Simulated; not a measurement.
# Ag4Lu, HSE06: a self-consistent calculation at fixed positions

Program: an electronic-structure code (development build), plane waves with its own PAW datasets. The cell is strained, with displaced atoms. It was generated, and needn't be a real material.

## Input

Lengths are in Å, energies in eV and positions fractional. Keys for the starting density, mixing and convergence are left out.

```yaml
crystal:
  lattice:
    - [0.011283, -0.001719, 4.248902]
    - [3.440467, -3.413801, 2.134879]
    - [3.440095, 3.424711, -2.116781]
  atoms:
    - { symbol: Ag, position: [0.364577, 0.85214, 0.591436] }
    - { symbol: Ag, position: [0.243698, 0.333114, 0.819265] }
    - { symbol: Ag, position: [0.496942, 0.275256, 0.401626] }
    - { symbol: Ag, position: [0.810145, 0.667228, 0.215141] }
    - { symbol: Lu, position: [0.991813, 0.035438, 0.050998] }
kpoints:
  mp_grid: { grid: [3, 2, 2], shift: [0, 0, 0] }
magnetization:
  spin_polarized: false
scf:
  occupations: { method: fermi_dirac }
hamiltonian:
  pseudopotentials: { kind: paw }
  xc: hse06
basis:
  ecutwfc: 420
```

## Result

The hybrid ran on the mesh above. Its free energy and density were then corrected to a 5×4×4 mesh, by adding the change that a PBE run showed between the two meshes.

- Free energy: -45107.3543 eV per cell, -9021.4709 eV per atom (its zero depends on the PAW datasets)
- Valence electrons: 101
- k-points at the start of the run: 8
- Spin: not polarised

Electrons near each atom are the smooth valence density's integral over a sphere (radii in Å: Ag 1.40, Lu 1.40). The spheres may overlap, only waves up to 11 Å⁻¹ are summed, and the values aren't ionic charges.

| Atom | Electrons |
|---|---|
| Ag 1 | 18.16 |
| Ag 2 | 18.18 |
| Ag 3 | 18.16 |
| Ag 4 | 18.14 |
| Lu 5 | 22.86 |

Long-wave Fourier components of the smooth valence density, as its integral over the cell times exp(-iG·r), in electrons:

| h k l | d, Å | Re | Im |
|---|---|---|---|
| 0 0 1 | 4.857 | 3.64 | -8.35 |
| 0 1 0 | 4.842 | 11.6 | -7.63 |
| 1 1 0 | 3.624 | -3.26 | 1.57 |
| 1 1 -1 | 3.610 | -1.67 | 2.56 |
| 1 0 0 | 3.607 | 0.96 | -11.0 |
| 1 0 -1 | 3.607 | 6.93 | 14.4 |
| 0 1 1 | 3.440 | 14.8 | -3.94 |
| 0 1 -1 | 3.418 | 0.05 | -5.03 |
| 1 1 1 | 2.497 | 9.89 | -3.12 |
| 1 2 0 | 2.494 | 49.8 | -16.2 |
| 1 0 1 | 2.488 | 54.1 | -0.54 |
| 1 0 -2 | 2.487 | -3.86 | 9.30 |
| 1 2 -1 | 2.485 | 16.7 | 4.72 |
| 1 1 -2 | 2.484 | 54.7 | 7.58 |

This state isn't known to be the ground state.
